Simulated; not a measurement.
# YRuFe2Ga4, PBE: a self-consistent calculation at fixed positions

Program: an electronic-structure code (development build), plane waves with its own PAW datasets. The cell is a stack of two films. It was generated, and needn't be a real material.

## Input

Lengths are in Å, energies in eV and positions fractional. Keys for the starting density, mixing and convergence are left out.

```yaml
crystal:
  lattice:
    - [4.247912, -0.016486, -0.039823]
    - [0.013665, -3.59064, -0.031107]
    - [-0.094361, 0.088927, 10.284893]
  atoms:
    - { symbol: "Y", position: [0.832609, 0.366386, 0.081735] }
    - { symbol: Ru, position: [0.343247, 0.891488, 0.222046] }
    - { symbol: Fe, position: [0.472658, 0.906997, 0.89714] }
    - { symbol: Fe, position: [0.204941, 0.376185, 0.551197] }
    - { symbol: Ga, position: [0.938478, 0.901895, 0.778027] }
    - { symbol: Ga, position: [0.962759, 0.931701, 0.378315] }
    - { symbol: Ga, position: [0.69477, 0.36711, 0.451313] }
    - { symbol: Ga, position: [0.73379, 0.453568, 0.703751] }
kpoints:
  mp_grid: { grid: [4, 5, 2], shift: [0.5, 0.0, 0.5] }
magnetization:
  spin_polarized: false
scf:
  occupations: { method: fermi_dirac }
  lower_state_search: "off"
hamiltonian:
  pseudopotentials: { kind: paw }
  xc: pbe
basis:
  ecutwfc: 420
```

## Result

- Free energy: -33813.0882 eV per cell, -4226.6360 eV per atom (its zero depends on the PAW datasets)
- Energy extrapolated to zero smearing: -33812.8948 eV per cell
- Valence electrons: 111
- k-points at the start of the run: 20
- Spin: not polarised

Electrons near each atom are the smooth valence density's integral over a sphere (radii in Å: Y 1.40, Ru 1.40, Fe 1.40, Ga 1.40). The spheres may overlap, only waves up to 11 Å⁻¹ are summed, and the values aren't ionic charges.

| Atom | Electrons |
|---|---|
| Y 1 | 8.76 |
| Ru 2 | 14.94 |
| Fe 3 | 15.37 |
| Fe 4 | 15.56 |
| Ga 5 | 12.64 |
| Ga 6 | 12.60 |
| Ga 7 | 12.57 |
| Ga 8 | 12.60 |

Long-wave Fourier components of the smooth valence density, as its integral over the cell times exp(-iG·r), in electrons:

| h k l | d, Å | Re | Im |
|---|---|---|---|
| 0 0 1 | 10.282 | -13.2 | 6.06 |
| 0 0 2 | 5.141 | -3.44 | 8.93 |
| 1 0 0 | 4.247 | 2.76 | 7.79 |
| 1 0 -1 | 3.951 | -3.19 | -0.41 |
| 1 0 1 | 3.900 | -24.5 | 0.93 |
| 0 1 0 | 3.590 | 7.00 | 0.14 |
| 0 0 3 | 3.428 | -13.7 | -4.85 |
| 0 1 -1 | 3.408 | 17.4 | 24.7 |
| 0 1 1 | 3.372 | 19.1 | 8.45 |
| 1 0 -2 | 3.304 | 3.65 | 0.05 |
| 1 0 2 | 3.245 | -10.6 | -5.76 |
| 0 1 -2 | 2.968 | -1.81 | -46.7 |
| 0 1 2 | 2.920 | -31.6 | 5.93 |
| 1 1 0 | 2.752 | 7.68 | -14.0 |

This state isn't known to be the ground state.
